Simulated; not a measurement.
# Dy2Au2, PBE +U: a self-consistent calculation at fixed positions

Program: an electronic-structure code (development build), plane waves with its own PAW datasets. The cell is a known structure type with other elements put in, at an estimated volume. It was generated, and needn't be a real material.

## Input

Lengths are in Å, energies in eV and positions fractional. Keys for the starting density, mixing and convergence are left out.

```yaml
crystal:
  lattice:
    - [3.68179932, 0.0, 0.0]
    - [1.84090016, -5.45208977, 0.0]
    - [0.0, 0.0, -4.61990208]
  atoms:
    - { symbol: Dy, position: [0.135, 0.73, 0.75], spin: 5.0 }
    - { symbol: Dy, position: [0.865, 0.27, 0.25], spin: -5.0 }
    - { symbol: Au, position: [0.435, 0.13, 0.75] }
    - { symbol: Au, position: [0.565, 0.87, 0.25] }
kpoints:
  mp_grid: { grid: [5, 4, 4], shift: [0.0, 0.0, 0.0] }
magnetization:
  spin_polarized: true
scf:
  occupations: { method: fermi_dirac }
hamiltonian:
  pseudopotentials: { kind: paw }
  xc: pbe
  hubbard:
    projectors: all-electron-ortho-atomic
    sites: [{ species: Dy, l: f, u_eff: 4.47 }]
basis:
  ecutwfc: 420
```

## Result

- Free energy: -47511.0858 eV per cell, -11877.7714 eV per atom (its zero depends on the PAW datasets)
- Energy extrapolated to zero smearing: -47511.0183 eV per cell
- Valence electrons: 78
- k-points at the start of the run: 42 (the crystal's symmetry wasn't imposed)
- Spin: collinear
- Total spin moment of the cell: about 0.0 μB

Electrons near each atom are the smooth valence density's integral over a sphere (radii in Å: Dy 1.40, Au 1.40). The spheres may overlap, only waves up to 11 Å⁻¹ are summed, and the values aren't ionic charges. The spin moments are the program's own, from other spheres that don't overlap.

| Atom | Electrons | Spin moment, μB |
|---|---|---|
| Dy 1 | 17.78 | 4.95 |
| Dy 2 | 17.78 | -4.95 |
| Au 3 | 18.07 | 0.00 |
| Au 4 | 18.07 | 0.00 |

Long-wave Fourier components of the smooth valence density, as its integral over the cell times exp(-iG·r), in electrons:

| h k l | d, Å | Re | Im |
|---|---|---|---|
| 0 1 0 | 5.452 | 18.1 | 0.00 |
| 0 1 1 | 3.525 | -8.14 | 0.00 |
| 0 1 -1 | 3.525 | 8.15 | 0.00 |
| 1 1 0 | 3.488 | -5.93 | 0.00 |
| 1 0 0 | 3.488 | -5.93 | 0.00 |
| 1 1 1 | 2.784 | -26.4 | 0.00 |
| 1 1 -1 | 2.784 | 26.4 | 0.00 |
| 1 0 1 | 2.784 | 26.4 | 0.00 |
| 1 0 -1 | 2.784 | -26.4 | 0.00 |
| 0 2 0 | 2.726 | -23.9 | 0.00 |
| 1 2 0 | 2.587 | -25.2 | 0.00 |
| 1 -1 0 | 2.587 | -25.2 | 0.00 |
| 0 2 1 | 2.348 | 22.7 | 0.00 |
| 0 2 -1 | 2.348 | -22.7 | 0.00 |

This state isn't known to be the ground state. An open f shell has many self-consistent states, and a run often ends in a higher one.
